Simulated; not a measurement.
# Co3YB2, PBE with spin-orbit coupling: a self-consistent calculation at fixed positions

Program: an electronic-structure code (development build), plane waves with its own PAW datasets. The cell matches entry 1510628 of the Crystallography Open Database, at 0.971 times its volume per atom.

## Input

Lengths are in Å, energies in eV and positions fractional. Keys for the starting density, mixing and convergence are left out.

```yaml
crystal:
  lattice:
    - [5.00124772, 0.0, 0.0]
    - [-2.50062386, 4.3312033, 0.0]
    - [0.0, 0.0, 3.00510529]
  atoms:
    - { symbol: Co, position: [0.5, 0.0, 0.5], spin: 3, spin_axis: [0.0, 0.0, 1.0] }
    - { symbol: Co, position: [0.5, 0.5, 0.5], spin: 3, spin_axis: [0.0, 0.0, 1.0] }
    - { symbol: Co, position: [0.0, 0.5, 0.5], spin: 3, spin_axis: [0.0, 0.0, 1.0] }
    - { symbol: "Y", position: [0.0, 0.0, 0.0] }
    - { symbol: B, position: [0.3333, 0.6667, 0.0] }
    - { symbol: B, position: [0.6666, 0.3333, 0.0] }
kpoints:
  mp_grid: { grid: [4, 4, 6], shift: [0.0, 0.0, 0.0] }
magnetization:
  noncollinear: true
  spin_orbit: true
scf:
  occupations: { method: fermi_dirac }
hamiltonian:
  pseudopotentials: { kind: paw_fr }
  xc: pbe
basis:
  ecutwfc: 420
```

## Result

- Free energy: -19543.4745 eV per cell, -3257.2458 eV per atom (its zero depends on the PAW datasets)
- Energy extrapolated to zero smearing: -19543.4196 eV per cell
- Valence electrons: 68
- k-points at the start of the run: 40
- Spin: spinor wavefunctions, with every site's spin moment under 0.01 μB

Electrons near each atom are the smooth valence density's integral over a sphere (radii in Å: Co 1.39, Y 1.40, B 1.15). The spheres may overlap, only waves up to 11 Å⁻¹ are summed, and the values aren't ionic charges.

| Atom | Electrons |
|---|---|
| Co 1 | 17.42 |
| Co 2 | 17.42 |
| Co 3 | 17.42 |
| Y 4 | 8.99 |
| B 5 | 3.03 |
| B 6 | 3.03 |

Long-wave Fourier components of the smooth valence density, as its integral over the cell times exp(-iG·r), in electrons:

| h k l | d, Å | Re | Im |
|---|---|---|---|
| 1 0 0 | 4.331 | -9.22 | 0.00 |
| 1 -1 0 | 4.331 | -9.22 | 0.00 |
| 0 1 0 | 4.331 | -9.21 | 0.00 |
| 0 0 1 | 3.005 | -29.8 | 0.00 |
| 2 -1 0 | 2.501 | -5.37 | 0.00 |
| 1 1 0 | 2.501 | -5.37 | 0.00 |
| 1 -2 0 | 2.501 | -5.37 | 0.00 |
| 1 0 1 | 2.469 | 14.4 | 0.00 |
| 1 0 -1 | 2.469 | 14.4 | 0.00 |
| 1 -1 1 | 2.469 | 14.4 | 0.00 |
| 1 -1 -1 | 2.469 | 14.4 | 0.00 |
| 0 1 1 | 2.469 | 14.4 | 0.00 |
| 0 1 -1 | 2.469 | 14.4 | 0.00 |
| 2 0 0 | 2.166 | 33.1 | 0.00 |

This state isn't known to be the ground state.
